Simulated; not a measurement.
# RuSc, PBEsol: a self-consistent calculation at fixed positions

Program: an electronic-structure code (development build), plane waves with its own PAW datasets. The cell is a known structure type with other elements put in, at an estimated volume. It was generated, and needn't be a real material.

## Input

Lengths are in Å, energies in eV and positions fractional. Keys for the starting density, mixing and convergence are left out.

```yaml
crystal:
  lattice:
    - [3.180115, 0.0, 0.0]
    - [0.0, 3.180115, 0.0]
    - [0.0, 0.0, 3.180115]
  atoms:
    - { symbol: Ru, position: [0.5, 0.5, 0.5] }
    - { symbol: Sc, position: [0.0, 0.0, 0.0] }
kpoints:
  mp_grid: { grid: [6, 6, 6], shift: [0.0, 0.0, 0.0] }
magnetization:
  spin_polarized: false
scf:
  occupations: { method: fermi_dirac }
  lower_state_search: "off"
hamiltonian:
  pseudopotentials: { kind: paw }
  xc: pbesol
basis:
  ecutwfc: 420
```

## Result

- Free energy: -7928.9696 eV per cell, -3964.4848 eV per atom (its zero depends on the PAW datasets)
- Energy extrapolated to zero smearing: -7928.9487 eV per cell
- Valence electrons: 27
- k-points at the start of the run: 20
- Spin: not polarised

Electrons near each atom are the smooth valence density's integral over a sphere (radii in Å: Ru 1.40, Sc 1.40). The spheres may overlap, only waves up to 11 Å⁻¹ are summed, and the values aren't ionic charges.

| Atom | Electrons |
|---|---|
| Ru 1 | 15.21 |
| Sc 2 | 9.91 |

Long-wave Fourier components of the smooth valence density, as its integral over the cell times exp(-iG·r), in electrons:

| h k l | d, Å | Re | Im |
|---|---|---|---|
| 0 0 1 | 3.180 | -3.53 | 0.00 |
| 0 1 0 | 3.180 | -3.53 | 0.00 |
| 1 0 0 | 3.180 | -3.53 | 0.00 |
| 0 1 1 | 2.249 | 11.6 | 0.00 |
| 0 1 -1 | 2.249 | 11.6 | 0.00 |
| 1 0 1 | 2.249 | 11.6 | 0.00 |
| 1 0 -1 | 2.249 | 11.6 | 0.00 |
| 1 1 0 | 2.249 | 11.6 | 0.00 |
| 1 -1 0 | 2.249 | 11.6 | 0.00 |
| 1 1 1 | 1.836 | -1.34 | 0.00 |
| 1 1 -1 | 1.836 | -1.34 | 0.00 |
| 1 -1 1 | 1.836 | -1.34 | 0.00 |
| 1 -1 -1 | 1.836 | -1.34 | 0.00 |
| 0 0 2 | 1.590 | 6.27 | 0.00 |

This state isn't known to be the ground state.
